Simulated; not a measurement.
# Mn2Si2Ho2, PBE: a self-consistent calculation at fixed positions

Program: an electronic-structure code (development build), plane waves with its own PAW datasets. The cell is a known structure type with other elements put in, then strained and with its atoms displaced. It was generated, and needn't be a real material.

## Input

Lengths are in Å, energies in eV and positions fractional. Keys for the starting density, mixing and convergence are left out.

```yaml
crystal:
  lattice:
    - [3.952475, 0.10917, 0.065144]
    - [-1.881694, 3.433072, -0.138704]
    - [0.115816, -0.217878, 7.221319]
  atoms:
    - { symbol: Mn, position: [0.32148, 0.666548, 0.260445] }
    - { symbol: Mn, position: [0.669336, 0.301009, 0.738611] }
    - { symbol: Si, position: [0.353756, 0.657838, 0.748932] }
    - { symbol: Si, position: [0.644607, 0.331428, 0.277449] }
    - { symbol: Ho, position: [0.991414, 0.979077, 0.986599] }
    - { symbol: Ho, position: [0.020883, 0.007231, 0.50374] }
kpoints:
  mp_grid: { grid: [5, 5, 3], shift: [0.5, 0.5, 0.0] }
magnetization:
  spin_polarized: false
scf:
  occupations: { method: fermi_dirac }
  lower_state_search: "off"
hamiltonian:
  pseudopotentials: { kind: paw }
  xc: pbe
basis:
  ecutwfc: 420
```

## Result

- Free energy: -31704.1172 eV per cell, -5284.0195 eV per atom (its zero depends on the PAW datasets)
- Energy extrapolated to zero smearing: -31703.4936 eV per cell
- Valence electrons: 80
- k-points at the start of the run: 38
- Spin: not polarised

Electrons near each atom are the smooth valence density's integral over a sphere (radii in Å: Mn 1.40, Si 1.40, Ho 1.40). The spheres may overlap, only waves up to 11 Å⁻¹ are summed, and the values aren't ionic charges.

| Atom | Electrons |
|---|---|
| Mn 1 | 14.90 |
| Mn 2 | 14.98 |
| Si 3 | 3.86 |
| Si 4 | 3.79 |
| Ho 5 | 19.10 |
| Ho 6 | 19.27 |

Long-wave Fourier components of the smooth valence density, as the integral over the cell of the density times exp(-iG·r), in electrons:

| h k l | d, Å | Re | Im |
|---|---|---|---|
| 0 0 1 | 7.208 | -2.58 | 2.12 |
| 0 0 2 | 3.604 | 3.89 | 2.31 |
| 1 0 0 | 3.518 | 17.4 | -1.48 |
| 0 1 0 | 3.479 | 18.8 | 0.27 |
| 1 -1 0 | 3.353 | 14.3 | -1.35 |
| 0 1 -1 | 3.212 | -16.7 | -0.66 |
| 1 0 -1 | 3.162 | 18.0 | 1.46 |
| 1 0 1 | 3.162 | -16.2 | 3.37 |
| 1 -1 1 | 3.112 | 15.4 | 0.60 |
| 0 1 1 | 3.060 | 17.6 | 6.08 |
| 1 -1 -1 | 2.973 | -13.4 | -0.06 |
| 0 1 -2 | 2.584 | 34.6 | 0.63 |
| 1 -1 2 | 2.531 | 33.6 | -1.25 |
| 1 0 -2 | 2.518 | 30.6 | -2.05 |

This state isn't known to be the ground state. Spin polarisation was switched off, and a magnetic state may lie much lower.
